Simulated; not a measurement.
# Os2O4, r2SCAN +U: a self-consistent calculation at fixed positions

Program: an electronic-structure code (development build), plane waves with its own PAW datasets. The cell is a known structure type with other elements put in, at an estimated volume. It was generated, and needn't be a real material.

## Input

Lengths are in Å, energies in eV and positions fractional. Keys for the starting density, mixing and convergence are left out.

```yaml
crystal:
  lattice:
    - [4.55090813, 0.0, 0.0]
    - [0.0, 4.55090813, 0.0]
    - [0.0, 0.0, 2.99154709]
  atoms:
    - { symbol: Os, position: [0.0, 0.0, 0.0], spin: 4.0 }
    - { symbol: Os, position: [0.5, 0.5, 0.5], spin: 4.0 }
    - { symbol: O, position: [0.304, 0.304, 0.0] }
    - { symbol: O, position: [0.696, 0.696, 0.0] }
    - { symbol: O, position: [0.804, 0.196, 0.5] }
    - { symbol: O, position: [0.196, 0.804, 0.5] }
kpoints:
  mp_grid: { grid: [4, 4, 6], shift: [0.5, 0.5, 0.0] }
magnetization:
  spin_polarized: true
scf:
  occupations: { method: fermi_dirac, width: 0.0243 }
hamiltonian:
  pseudopotentials: { kind: paw }
  xc: r2scan
  hubbard:
    projectors: all-electron-ortho-atomic
    sites: [{ species: Os, l: d, u_eff: 3.05 }]
basis:
  ecutwfc: 500
```

## Result

- Free energy: -25060.2206 eV per cell, -4176.7034 eV per atom (its zero depends on the PAW datasets)
- Energy extrapolated to zero smearing: -25060.2206 eV per cell
- Valence electrons: 56
- k-points at the start of the run: 48 (the crystal's symmetry wasn't imposed)
- Spin: collinear
- Total spin moment of the cell: about 0.0 μB

Electrons near each atom are the smooth valence density's integral over a sphere (radii in Å: Os 1.40, O 0.95). The spheres may overlap, only waves up to 11 Å⁻¹ are summed, and the values aren't ionic charges. The spin moments are the program's own, from other spheres that don't overlap.

| Atom | Electrons | Spin moment, μB |
|---|---|---|
| Os 1 | 15.63 | -0.91 |
| Os 2 | 15.63 | 0.91 |
| O 3 | 5.91 | 0.02 |
| O 4 | 5.91 | 0.02 |
| O 5 | 5.91 | -0.02 |
| O 6 | 5.91 | -0.02 |

Long-wave Fourier components of the smooth valence density, as its integral over the cell times exp(-iG·r), in electrons:

| h k l | d, Å | Re | Im |
|---|---|---|---|
| 1 1 0 | 3.218 | 21.0 | 0.00 |
| 1 -1 0 | 3.218 | 21.0 | 0.00 |
| 0 1 1 | 2.500 | 9.40 | 0.00 |
| 0 1 -1 | 2.500 | 9.40 | 0.00 |
| 1 0 1 | 2.500 | 9.40 | 0.00 |
| 1 0 -1 | 2.500 | 9.40 | 0.00 |
| 0 2 0 | 2.276 | 1.85 | 0.00 |
| 2 0 0 | 2.276 | 1.85 | 0.00 |
| 1 1 1 | 2.191 | -12.0 | 0.00 |
| 1 1 -1 | 2.191 | -12.0 | 0.00 |
| 1 -1 1 | 2.191 | 12.0 | 0.00 |
| 1 -1 -1 | 2.191 | 12.0 | 0.00 |
| 1 2 0 | 2.035 | 7.60 | 0.00 |
| 1 -2 0 | 2.035 | -7.60 | 0.00 |

This state isn't known to be the ground state.
